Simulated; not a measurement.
# Sr2Ag2P2, a composed functional: a self-consistent calculation at fixed positions

Program: an electronic-structure code (development build), plane waves with its own PAW datasets. The cell is a slab in vacuum. It was generated, and needn't be a real material.

## Input

Lengths are in Å, energies in eV and positions fractional. Keys for the starting density, mixing and convergence are left out.

```yaml
crystal:
  lattice:
    - [4.497356, 0.0, 0.0]
    - [0.102462, -8.06981, 0.0]
    - [0.0, 0.0, 19.73431343]
  atoms:
    - { symbol: Sr, position: [0.41348, 0.006121, 0.56927815] }
    - { symbol: Sr, position: [0.413703, 0.529823, 0.56752741] }
    - { symbol: Ag, position: [0.878827, 0.761311, 0.49988056] }
    - { symbol: Ag, position: [0.444259, 0.227427, 0.43072185] }
    - { symbol: P, position: [0.900838, 0.29246, 0.49894655] }
    - { symbol: P, position: [0.388436, 0.73253, 0.44098924] }
kpoints:
  mp_grid: { grid: [4, 3, 1], shift: [0.0, 0.5, 0.0] }
magnetization:
  spin_polarized: false
scf:
  occupations: { method: gaussian, width: 0.2992 }
  lower_state_search: "off"
hamiltonian:
  pseudopotentials: { kind: paw }
  xc:
    exchange: { pbe: { weight: 1.0, kappa: 0.931, mu: 0.1493 } }
    correlation: lda
efield:
  axis: 3
  dipole_correction: true
  amplitude: 0.251
basis:
  ecutwfc: 420
```

## Result

- Free energy: -23785.6769 eV per cell, -3964.2795 eV per atom (its zero depends on the PAW datasets)
- Energy extrapolated to zero smearing: -23785.5454 eV per cell
- Valence electrons: 68
- k-points at the start of the run: 7
- Spin: not polarised

Electrons near each atom are the smooth valence density's integral over a sphere (radii in Å: Sr 1.40, Ag 1.40, P 1.39). The spheres may overlap, only waves up to 11 Å⁻¹ are summed, and the values aren't ionic charges.

| Atom | Electrons |
|---|---|
| Sr 1 | 7.97 |
| Sr 2 | 8.03 |
| Ag 3 | 18.10 |
| Ag 4 | 17.91 |
| P 5 | 4.24 |
| P 6 | 4.23 |

Long-wave Fourier components of the smooth valence density, as the integral over the cell of the density times exp(-iG·r), in electrons:

| h k l | d, Å | Re | Im |
|---|---|---|---|
| 0 0 1 | 19.734 | -63.1 | -1.84 |
| 0 0 2 | 9.867 | 50.0 | 3.62 |
| 0 1 0 | 8.070 | 2.23 | 1.62 |
| 0 1 1 | 7.469 | -8.25 | -3.50 |
| 0 1 -1 | 7.469 | 4.29 | -2.03 |
| 0 0 3 | 6.578 | -32.7 | -4.93 |
| 0 1 2 | 6.247 | 12.4 | 7.27 |
| 0 1 -2 | 6.247 | -9.76 | 4.60 |
| 0 1 3 | 5.099 | -13.8 | -12.1 |
| 0 1 -3 | 5.099 | 13.0 | -8.67 |
| 0 0 4 | 4.934 | 15.5 | 5.28 |
| 1 0 0 | 4.497 | -14.3 | -1.40 |
| 1 0 1 | 4.385 | 11.4 | 2.60 |
| 1 0 -1 | 4.385 | 11.9 | -2.31 |

This state isn't known to be the ground state.
